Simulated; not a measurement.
# Br8Pd4, r2SCAN: a self-consistent calculation at fixed positions

Program: an electronic-structure code (development build), plane waves with its own PAW datasets. The cell is a known structure type with other elements put in, at an estimated volume. It was generated, and needn't be a real material.

## Input

Lengths are in Å, energies in eV and positions fractional. Keys for the starting density, mixing and convergence are left out.

```yaml
crystal:
  lattice:
    - [6.12934, 0.0, 0.0]
    - [0.0, 7.879271, 0.0]
    - [-1.469365, 0.0, 6.120343]
  atoms:
    - { symbol: Br, position: [0.017, 0.085, 0.269] }
    - { symbol: Br, position: [0.983, 0.585, 0.231] }
    - { symbol: Br, position: [0.983, 0.915, 0.731] }
    - { symbol: Br, position: [0.017, 0.415, 0.769] }
    - { symbol: Br, position: [0.54, 0.332, 0.263] }
    - { symbol: Br, position: [0.46, 0.832, 0.237] }
    - { symbol: Br, position: [0.46, 0.668, 0.737] }
    - { symbol: Br, position: [0.54, 0.168, 0.763] }
    - { symbol: Pd, position: [0.236, 0.628, 0.997] }
    - { symbol: Pd, position: [0.764, 0.128, 0.503] }
    - { symbol: Pd, position: [0.764, 0.372, 0.003] }
    - { symbol: Pd, position: [0.236, 0.872, 0.497] }
kpoints:
  mp_grid: { grid: [3, 3, 3], shift: [0.0, 0.5, 0.0] }
magnetization:
  spin_polarized: false
scf:
  occupations: { method: fermi_dirac }
  lower_state_search: "off"
hamiltonian:
  pseudopotentials: { kind: paw }
  xc: r2scan
basis:
  ecutwfc: 500
```

## Result

- Free energy: -50290.4940 eV per cell, -4190.8745 eV per atom (its zero depends on the PAW datasets)
- Energy extrapolated to zero smearing: -50290.4928 eV per cell
- Valence electrons: 128
- k-points at the start of the run: 10
- Spin: not polarised

Electrons near each atom are the smooth valence density's integral over a sphere (radii in Å: Br 1.40, Pd 1.40). The spheres may overlap, only waves up to 11 Å⁻¹ are summed, and the values aren't ionic charges.

| Atom | Electrons |
|---|---|
| Br 1 | 6.21 |
| Br 2 | 6.21 |
| Br 3 | 6.21 |
| Br 4 | 6.21 |
| Br 5 | 6.21 |
| Br 6 | 6.21 |
| Br 7 | 6.21 |
| Br 8 | 6.21 |
| Pd 9 | 17.47 |
| Pd 10 | 17.47 |
| Pd 11 | 17.47 |
| Pd 12 | 17.47 |

Long-wave Fourier components of the smooth valence density, as its integral over the cell times exp(-iG·r), in electrons:

| h k l | d, Å | Re | Im |
|---|---|---|---|
| 1 0 0 | 5.960 | 6.14 | 0.00 |
| 0 1 1 | 4.833 | -42.6 | 0.00 |
| 0 1 -1 | 4.833 | -42.6 | 0.00 |
| 1 1 0 | 4.753 | 45.7 | 0.00 |
| 1 -1 0 | 4.753 | -45.7 | 0.00 |
| 1 1 -1 | 4.147 | -1.49 | 0.00 |
| 1 -1 -1 | 4.147 | -1.49 | 0.00 |
| 0 2 0 | 3.940 | -2.61 | 0.00 |
| 1 1 1 | 3.455 | -8.76 | 0.00 |
| 1 -1 1 | 3.455 | -8.76 | 0.00 |
| 0 2 1 | 3.313 | 0.74 | 0.00 |
| 0 2 -1 | 3.313 | -0.74 | 0.00 |
| 1 2 0 | 3.287 | 12.5 | 0.00 |
| 1 -2 0 | 3.287 | 12.5 | 0.00 |

This state isn't known to be the ground state.
